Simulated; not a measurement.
# Rb2Ga14, PBE: a self-consistent calculation at fixed positions

Program: an electronic-structure code (development build), plane waves with its own PAW datasets. The cell is disordered. It was generated, and needn't be a real material.

## Input

Lengths are in Å, energies in eV and positions fractional. Keys for the starting density, mixing and convergence are left out.

```yaml
crystal:
  lattice:
    - [7.021048, -0.336558, 1.274881]
    - [1.691236, 6.498338, -1.024909]
    - [0.573761, -2.034407, 8.561273]
  atoms:
    - { symbol: Rb, position: [0.45673, 0.763903, 0.281795] }
    - { symbol: Rb, position: [0.132769, 0.485751, 0.524606] }
    - { symbol: Ga, position: [0.535185, 0.517919, 0.631202] }
    - { symbol: Ga, position: [0.431672, 0.20641, 0.725451] }
    - { symbol: Ga, position: [0.820206, 0.432552, 0.317758] }
    - { symbol: Ga, position: [0.082798, 0.143486, 0.711271] }
    - { symbol: Ga, position: [0.902204, 0.883731, 0.180069] }
    - { symbol: Ga, position: [0.353199, 0.296513, 0.077778] }
    - { symbol: Ga, position: [0.203951, 0.620868, 0.895237] }
    - { symbol: Ga, position: [0.702595, 0.818424, 0.586601] }
    - { symbol: Ga, position: [0.812728, 0.159819, 0.559333] }
    - { symbol: Ga, position: [0.91757, 0.465489, 0.021955] }
    - { symbol: Ga, position: [0.099663, 0.07021, 0.991239] }
    - { symbol: Ga, position: [0.57776, 0.195242, 0.251652] }
    - { symbol: Ga, position: [0.834, 0.884322, 0.888838] }
    - { symbol: Ga, position: [0.469334, 0.84435, 0.932431] }
kpoints:
  mp_grid: { grid: [3, 3, 3], shift: [0.5, 0.0, 0.0] }
magnetization:
  spin_polarized: false
scf:
  occupations: { method: fermi_dirac }
  lower_state_search: "off"
hamiltonian:
  pseudopotentials: { kind: paw }
  xc: pbe
basis:
  ecutwfc: 420
```

## Result

- Free energy: -59494.8981 eV per cell, -3718.4311 eV per atom (its zero depends on the PAW datasets)
- Energy extrapolated to zero smearing: -59494.7895 eV per cell
- Valence electrons: 200
- k-points at the start of the run: 14
- Spin: not polarised

Electrons near each atom are the smooth valence density's integral over a sphere (radii in Å: Rb 1.40, Ga 1.40). The spheres may overlap, only waves up to 11 Å⁻¹ are summed, and the values aren't ionic charges.

| Atom | Electrons |
|---|---|
| Rb 1 | 7.50 |
| Rb 2 | 7.52 |
| Ga 3 | 12.06 |
| Ga 4 | 12.02 |
| Ga 5 | 11.97 |
| Ga 6 | 11.95 |
| Ga 7 | 11.97 |
| Ga 8 | 11.87 |
| Ga 9 | 12.09 |
| Ga 10 | 11.98 |
| Ga 11 | 11.95 |
| Ga 12 | 12.00 |
| Ga 13 | 12.10 |
| Ga 14 | 11.95 |
| Ga 15 | 11.91 |
| Ga 16 | 12.00 |

Long-wave Fourier components of the smooth valence density, as the integral over the cell of the density times exp(-iG·r), in electrons:

| h k l | d, Å | Re | Im |
|---|---|---|---|
| 0 0 1 | 7.781 | 20.9 | 16.4 |
| 1 0 0 | 6.631 | 1.61 | 15.9 |
| 0 1 -1 | 6.198 | 16.2 | 2.13 |
| 1 0 1 | 6.168 | 31.6 | -28.7 |
| 0 1 0 | 6.094 | 7.98 | -13.1 |
| 1 1 0 | 5.308 | -5.93 | 8.46 |
| 1 1 -1 | 4.585 | -14.1 | 5.04 |
| 1 -1 1 | 4.473 | -16.3 | 12.3 |
| 1 0 -1 | 4.375 | -2.37 | -24.3 |
| 1 1 1 | 4.209 | -8.99 | 3.90 |
| 0 1 -2 | 4.146 | 17.3 | 15.1 |
| 0 1 1 | 4.054 | 6.95 | 19.1 |
| 1 0 2 | 3.988 | 29.1 | 0.91 |
| 1 -1 0 | 3.958 | 16.3 | 9.63 |

This state isn't known to be the ground state.
